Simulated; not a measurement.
# Pb4O4H2Cd2Sn, a composed functional: a self-consistent calculation at fixed positions

Program: an electronic-structure code (development build), plane waves with its own PAW datasets. The cell is a crystal's, with a point defect. It was generated, and needn't be a real material.

## Input

Lengths are in Å, energies in eV and positions fractional. Keys for the starting density, mixing and convergence are left out.

```yaml
crystal:
  lattice:
    - [0.043896, 3.865513, 0.061731]
    - [6.835992, -1.859315, -0.079363]
    - [3.442961, -0.098929, -9.30764]
  atoms:
    - { symbol: Pb, position: [0.669182, 0.298621, 0.459514] }
    - { symbol: Pb, position: [0.363743, 0.705308, 0.535187] }
    - { symbol: Pb, position: [0.677435, 0.329011, 0.864199] }
    - { symbol: Pb, position: [0.302448, 0.670155, 0.142761] }
    - { symbol: O, position: [0.749338, 0.512307, 0.609677] }
    - { symbol: O, position: [0.238214, 0.510342, 0.387815] }
    - { symbol: O, position: [0.751129, 0.475007, 0.175501] }
    - { symbol: O, position: [0.276917, 0.529414, 0.830326] }
    - { symbol: H, position: [0.704499, 0.389004, 0.109376] }
    - { symbol: H, position: [0.330617, 0.62123, 0.88977] }
    - { symbol: Cd, position: [0.530246, 0.982404, 0.761053] }
    - { symbol: Cd, position: [0.488236, 0.998803, 0.239839] }
    - { symbol: Sn, position: [0.133419, 0.314247, 0.071361] }
kpoints:
  mp_grid: { grid: [5, 3, 2], shift: [0.5, 0.5, 0.5] }
magnetization:
  spin_polarized: false
scf:
  occupations: { method: fermi_dirac, width: 0.087 }
  lower_state_search: "off"
hamiltonian:
  pseudopotentials: { kind: paw }
  xc: { exchange: { rpbe: 0.71, b88: 0.29 }, correlation: vwn5 }
basis:
  ecutwfc: 420
```

## Result

- Free energy: -73179.5129 eV per cell, -5629.1933 eV per atom (its zero depends on the PAW datasets)
- Energy extrapolated to zero smearing: -73179.4700 eV per cell
- Valence electrons: 136
- k-points at the start of the run: 15
- Spin: not polarised

Electrons near each atom are the smooth valence density's integral over a sphere (radii in Å: Pb 1.40, O 0.95, H 0.66, Cd 1.40, Sn 1.40). The spheres may overlap, only waves up to 11 Å⁻¹ are summed, and the values aren't ionic charges.

| Atom | Electrons |
|---|---|
| Pb 1 | 11.94 |
| Pb 2 | 12.02 |
| Pb 3 | 12.18 |
| Pb 4 | 12.18 |
| O 5 | 5.65 |
| O 6 | 5.67 |
| O 7 | 5.87 |
| O 8 | 5.86 |
| H 9 | 1.01 |
| H 10 | 1.01 |
| Cd 11 | 18.74 |
| Cd 12 | 18.87 |
| Sn 13 | 12.57 |

Long-wave Fourier components of the smooth valence density, as its integral over the cell times exp(-iG·r), in electrons:

| h k l | d, Å | Re | Im |
|---|---|---|---|
| 0 0 1 | 9.280 | 3.68 | -6.61 |
| 0 1 1 | 6.451 | 1.49 | -8.50 |
| 0 1 0 | 6.413 | -10.6 | -7.99 |
| 0 0 2 | 4.640 | -15.4 | -7.35 |
| 0 1 2 | 4.614 | -18.7 | -5.40 |
| 0 1 -1 | 4.572 | -0.68 | -12.1 |
| 1 0 0 | 3.732 | -42.2 | -4.64 |
| 1 -1 0 | 3.668 | -49.7 | 12.5 |
| 1 -1 -1 | 3.574 | 2.05 | 4.97 |
| 1 0 1 | 3.554 | -4.93 | -11.6 |
| 0 2 1 | 3.428 | -4.04 | 9.17 |
| 1 0 -1 | 3.378 | 20.2 | -2.72 |
| 0 1 3 | 3.277 | -1.41 | -0.12 |
| 1 -1 1 | 3.268 | 6.40 | 7.68 |

This state isn't known to be the ground state.
